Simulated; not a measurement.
# OsMgBa2O6, PBE +U: a self-consistent calculation at fixed positions

Program: an electronic-structure code (development build), plane waves with its own PAW datasets. The cell is a known structure type with other elements put in, at an estimated volume. It was generated, and needn't be a real material.

## Input

Lengths are in Å, energies in eV and positions fractional. Keys for the starting density, mixing and convergence are left out.

```yaml
crystal:
  lattice:
    - [0.0, 4.04260255, 4.04260255]
    - [4.04260255, 0.0, 4.04260255]
    - [4.04260255, 4.04260255, 0.0]
  atoms:
    - { symbol: Os, position: [0.0, 0.0, 0.0], spin: 2.0 }
    - { symbol: Mg, position: [0.5, 0.5, 0.5] }
    - { symbol: Ba, position: [0.25, 0.25, 0.25] }
    - { symbol: Ba, position: [0.75, 0.75, 0.75] }
    - { symbol: O, position: [0.759733671, 0.240266329, 0.240266329] }
    - { symbol: O, position: [0.240266329, 0.759733671, 0.759733671] }
    - { symbol: O, position: [0.240266329, 0.759733671, 0.240266329] }
    - { symbol: O, position: [0.759733671, 0.240266329, 0.759733671] }
    - { symbol: O, position: [0.240266329, 0.240266329, 0.759733671] }
    - { symbol: O, position: [0.759733671, 0.759733671, 0.240266329] }
kpoints:
  mp_grid: { grid: [4, 4, 4], shift: [0.0, 0.0, 0.0] }
magnetization:
  spin_polarized: true
scf:
  occupations: { method: fermi_dirac }
hamiltonian:
  pseudopotentials: { kind: paw }
  xc: pbe
  hubbard:
    projectors: all-electron-ortho-atomic
    sites: [{ species: Os, l: d, u_eff: 2.1 }]
basis:
  ecutwfc: 420
```

## Result

- Free energy: -28617.2230 eV per cell, -2861.7223 eV per atom (its zero depends on the PAW datasets)
- Energy extrapolated to zero smearing: -28617.1634 eV per cell
- Valence electrons: 82
- k-points at the start of the run: 8
- Spin: collinear
- Total spin moment of the cell: about 2.0 μB

Electrons near each atom are the smooth valence density's integral over a sphere (radii in Å: Os 1.40, Mg 1.40, Ba 1.40, O 0.95). The spheres may overlap, only waves up to 11 Å⁻¹ are summed, and the values aren't ionic charges. The spin moments are the program's own, from other spheres that don't overlap.

| Atom | Electrons | Spin moment, μB |
|---|---|---|
| Os 1 | 15.66 | 0.91 |
| Mg 2 | 9.54 | 0.00 |
| Ba 3 | 7.42 | 0.01 |
| Ba 4 | 7.42 | 0.01 |
| O 5 | 5.71 | 0.07 |
| O 6 | 5.71 | 0.07 |
| O 7 | 5.71 | 0.07 |
| O 8 | 5.71 | 0.07 |
| O 9 | 5.71 | 0.07 |
| O 10 | 5.71 | 0.07 |

Eigenvalues of the Hubbard occupation matrices (spin up; spin down):

- Os 1 5d: 0.47 0.47 0.86 0.86 0.86; 0.43 0.43 0.43 0.45 0.45

Long-wave Fourier components of the smooth valence density, as its integral over the cell times exp(-iG·r), in electrons:

| h k l | d, Å | Re | Im |
|---|---|---|---|
| 0 0 1 | 4.668 | 5.76 | 0.00 |
| 0 1 0 | 4.668 | 5.76 | 0.00 |
| 1 0 0 | 4.668 | 5.76 | 0.00 |
| 1 1 1 | 4.668 | 5.76 | 0.00 |
| 0 1 1 | 4.043 | 18.9 | 0.00 |
| 1 0 1 | 4.043 | 18.9 | 0.00 |
| 1 1 0 | 4.043 | 18.9 | 0.00 |
| 1 2 1 | 2.859 | 13.0 | 0.00 |
| 2 1 1 | 2.859 | 13.0 | 0.00 |
| 0 1 -1 | 2.859 | 13.0 | 0.00 |
| 1 0 -1 | 2.859 | 13.0 | 0.00 |
| 1 1 2 | 2.859 | 13.0 | 0.00 |
| 1 -1 0 | 2.859 | 13.0 | 0.00 |
| 0 1 2 | 2.438 | 0.05 | 0.00 |

This state isn't known to be the ground state.
